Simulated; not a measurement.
# K4OBr2, PBE with spin-orbit coupling: a self-consistent calculation at fixed positions

Program: an electronic-structure code (development build), plane waves with its own PAW datasets. The cell is strained, with displaced atoms. It was generated, and needn't be a real material.

## Input

Lengths are in Å, energies in eV and positions fractional. Keys for the starting density, mixing and convergence are left out.

```yaml
crystal:
  lattice:
    - [-0.002467, 5.144187, -0.006506]
    - [5.138306, -0.002467, 0.002859]
    - [2.563328, 2.58131, -8.268442]
  atoms:
    - { symbol: K, position: [0.485974, 0.049799, 0.99382] }
    - { symbol: K, position: [0.016219, 0.514121, 0.981558] }
    - { symbol: K, position: [0.168761, 0.121861, 0.69727] }
    - { symbol: K, position: [0.853061, 0.868328, 0.296201] }
    - { symbol: O, position: [0.991913, 0.992844, 0.003627] }
    - { symbol: Br, position: [0.354366, 0.334476, 0.319809] }
    - { symbol: Br, position: [0.659233, 0.672837, 0.707573] }
kpoints:
  mp_grid: { grid: [4, 4, 2], shift: [0.5, 0.5, 0.0] }
magnetization:
  noncollinear: true
  spin_orbit: true
scf:
  occupations: { method: cold, width: 0.2 }
hamiltonian:
  pseudopotentials: { kind: paw_fr }
  xc: pbe
basis:
  ecutwfc: 420
```

## Result

- Free energy: -12293.3175 eV per cell, -1756.1882 eV per atom (its zero depends on the PAW datasets)
- Energy extrapolated to zero smearing: -12293.3175 eV per cell
- Valence electrons: 56
- k-points at the start of the run: 16
- Spin: spinor wavefunctions, with every site's spin moment under 0.01 μB

Electrons near each atom are the smooth valence density's integral over a sphere (radii in Å: K 1.40, O 0.95, Br 1.40). The spheres may overlap, only waves up to 11 Å⁻¹ are summed, and the values aren't ionic charges.

| Atom | Electrons |
|---|---|
| K 1 | 7.90 |
| K 2 | 7.90 |
| K 3 | 7.87 |
| K 4 | 7.88 |
| O 5 | 5.59 |
| Br 6 | 6.08 |
| Br 7 | 6.09 |

Long-wave Fourier components of the smooth valence density, as its integral over the cell times exp(-iG·r), in electrons:

| h k l | d, Å | Re | Im |
|---|---|---|---|
| 0 0 1 | 8.267 | 12.9 | 1.36 |
| 1 0 1 | 4.915 | 8.76 | -0.26 |
| 1 0 0 | 4.908 | 7.43 | -1.26 |
| 0 1 0 | 4.908 | 10.2 | -0.85 |
| 0 1 1 | 4.905 | 5.31 | -0.86 |
| 0 0 2 | 4.133 | 1.10 | 2.53 |
| 1 0 2 | 3.765 | 1.97 | -1.56 |
| 0 1 -1 | 3.760 | 2.45 | -0.10 |
| 0 1 2 | 3.756 | 1.00 | -4.61 |
| 1 0 -1 | 3.756 | 1.59 | 0.17 |
| 1 -1 0 | 3.637 | 13.3 | -3.49 |
| 1 1 1 | 3.634 | 13.1 | 0.54 |
| 1 -1 1 | 3.332 | -9.86 | -2.58 |
| 1 1 2 | 3.328 | -12.1 | 1.24 |

This state isn't known to be the ground state.
